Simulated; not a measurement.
# YCl6LiCs2, r2SCAN: a self-consistent calculation at fixed positions

Program: an electronic-structure code (development build), plane waves with its own PAW datasets. The cell is strained, with displaced atoms. It was generated, and needn't be a real material.

## Input

Lengths are in Å, energies in eV and positions fractional. Keys for the starting density, mixing and convergence are left out.

```yaml
crystal:
  lattice:
    - [-0.022704, 5.207756, 5.229728]
    - [5.219864, 0.023636, 5.183389]
    - [5.239054, 5.180607, 0.004446]
  atoms:
    - { symbol: "Y", position: [0.993577, 0.992223, 0.008958] }
    - { symbol: Cl, position: [0.737919, 0.255944, 0.257284] }
    - { symbol: Cl, position: [0.249111, 0.74067, 0.259606] }
    - { symbol: Cl, position: [0.249718, 0.746501, 0.752436] }
    - { symbol: Cl, position: [0.750845, 0.244295, 0.747279] }
    - { symbol: Cl, position: [0.251276, 0.245654, 0.75502] }
    - { symbol: Cl, position: [0.737561, 0.752361, 0.263592] }
    - { symbol: Li, position: [0.496782, 0.502793, 0.500292] }
    - { symbol: Cs, position: [0.256759, 0.243781, 0.250647] }
    - { symbol: Cs, position: [0.745933, 0.749906, 0.750177] }
kpoints:
  mp_grid: { grid: [3, 3, 3], shift: [0.5, 0.0, 0.0] }
magnetization:
  spin_polarized: false
scf:
  occupations: { method: fermi_dirac }
  lower_state_search: "off"
hamiltonian:
  pseudopotentials: { kind: paw }
  xc: r2scan
total_charge: 2
basis:
  ecutwfc: 500
```

## Result

- Free energy: -21966.4781 eV per cell, -2196.6478 eV per atom (its zero depends on the PAW datasets)
- Energy extrapolated to zero smearing: -21966.2752 eV per cell
- Valence electrons: 72
- k-points at the start of the run: 14
- Spin: not polarised

Electrons near each atom are the smooth valence density's integral over a sphere (radii in Å: Y 1.40, Cl 1.28, Li 1.40, Cs 1.40). The spheres may overlap, only waves up to 11 Å⁻¹ are summed, and the values aren't ionic charges.

| Atom | Electrons |
|---|---|
| Y 1 | 8.73 |
| Cl 2 | 6.08 |
| Cl 3 | 6.10 |
| Cl 4 | 6.10 |
| Cl 5 | 6.10 |
| Cl 6 | 6.08 |
| Cl 7 | 6.12 |
| Li 8 | 2.53 |
| Cs 9 | 6.64 |
| Cs 10 | 6.64 |

Long-wave Fourier components of the smooth valence density, as its integral over the cell times exp(-iG·r), in electrons:

| h k l | d, Å | Re | Im |
|---|---|---|---|
| 1 0 0 | 6.052 | 4.81 | 0.27 |
| 1 1 1 | 6.017 | 6.05 | 0.28 |
| 0 0 1 | 6.010 | 5.14 | -0.45 |
| 0 1 0 | 5.980 | 6.12 | 0.47 |
| 0 1 1 | 5.241 | 9.41 | -0.17 |
| 1 1 0 | 5.204 | 9.37 | 1.00 |
| 1 0 1 | 5.182 | 9.41 | 0.12 |
| 1 0 -1 | 3.708 | 7.97 | -0.65 |
| 2 1 1 | 3.690 | 7.85 | 0.48 |
| 1 -1 0 | 3.686 | 7.88 | 0.04 |
| 1 1 2 | 3.684 | 7.86 | -0.52 |
| 1 2 1 | 3.678 | 7.82 | 1.54 |
| 0 1 -1 | 3.654 | 7.79 | -0.16 |
| 1 -1 -1 | 3.165 | 4.15 | 0.17 |

This state isn't known to be the ground state.
